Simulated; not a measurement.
# BCu5, a composed functional: a self-consistent calculation at fixed positions

Program: an electronic-structure code (development build), plane waves with its own PAW datasets. The cell is a known structure type with other elements put in, at an estimated volume. It was generated, and needn't be a real material.

## Input

Lengths are in Å, energies in eV and positions fractional. Keys for the starting density, mixing and convergence are left out.

```yaml
crystal:
  lattice:
    - [0.0, 3.210302, 3.210302]
    - [3.210302, 0.0, 3.210302]
    - [3.210302, 3.210302, 0.0]
  atoms:
    - { symbol: B, position: [0.0, 0.0, 0.0] }
    - { symbol: Cu, position: [0.625, 0.625, 0.625] }
    - { symbol: Cu, position: [0.125, 0.625, 0.625] }
    - { symbol: Cu, position: [0.625, 0.625, 0.125] }
    - { symbol: Cu, position: [0.625, 0.125, 0.625] }
    - { symbol: Cu, position: [0.25, 0.25, 0.25] }
kpoints:
  mp_grid: { grid: [5, 5, 5], shift: [0.0, 0.0, 0.0] }
magnetization:
  spin_polarized: false
scf:
  occupations: { method: cold, width: 0.1169 }
  lower_state_search: "off"
hamiltonian:
  pseudopotentials: { kind: paw }
  xc: { exchange: r2scan, correlation: pbe }
basis:
  ecutwfc: 500
```

## Result

- Free energy: -33305.1597 eV per cell, -5550.8599 eV per atom (its zero depends on the PAW datasets)
- Energy extrapolated to zero smearing: -33305.1632 eV per cell
- Valence electrons: 98
- k-points at the start of the run: 10
- Spin: not polarised

Electrons near each atom are the smooth valence density's integral over a sphere (radii in Å: B 1.15, Cu 1.40). The spheres may overlap, only waves up to 11 Å⁻¹ are summed, and the values aren't ionic charges.

| Atom | Electrons |
|---|---|
| B 1 | 2.10 |
| Cu 2 | 19.16 |
| Cu 3 | 19.16 |
| Cu 4 | 19.16 |
| Cu 5 | 19.16 |
| Cu 6 | 18.59 |

Long-wave Fourier components of the smooth valence density, as its integral over the cell times exp(-iG·r), in electrons:

| h k l | d, Å | Re | Im |
|---|---|---|---|
| 0 0 1 | 3.707 | -20.7 | 6.58 |
| 0 1 0 | 3.707 | -20.7 | 6.58 |
| 1 0 0 | 3.707 | -20.7 | 6.58 |
| 1 1 1 | 3.707 | -20.7 | -6.58 |
| 0 1 1 | 3.210 | -13.6 | 0.00 |
| 1 0 1 | 3.210 | -13.6 | 0.00 |
| 1 1 0 | 3.210 | -13.6 | 0.00 |
| 0 1 -1 | 2.270 | 13.2 | 0.00 |
| 1 0 -1 | 2.270 | 13.2 | 0.00 |
| 1 1 2 | 2.270 | 13.2 | 0.00 |
| 1 2 1 | 2.270 | 13.2 | 0.00 |
| 1 -1 0 | 2.270 | 13.2 | 0.00 |
| 2 1 1 | 2.270 | 13.2 | 0.00 |
| 0 1 2 | 1.936 | 15.9 | 26.8 |

This state isn't known to be the ground state.
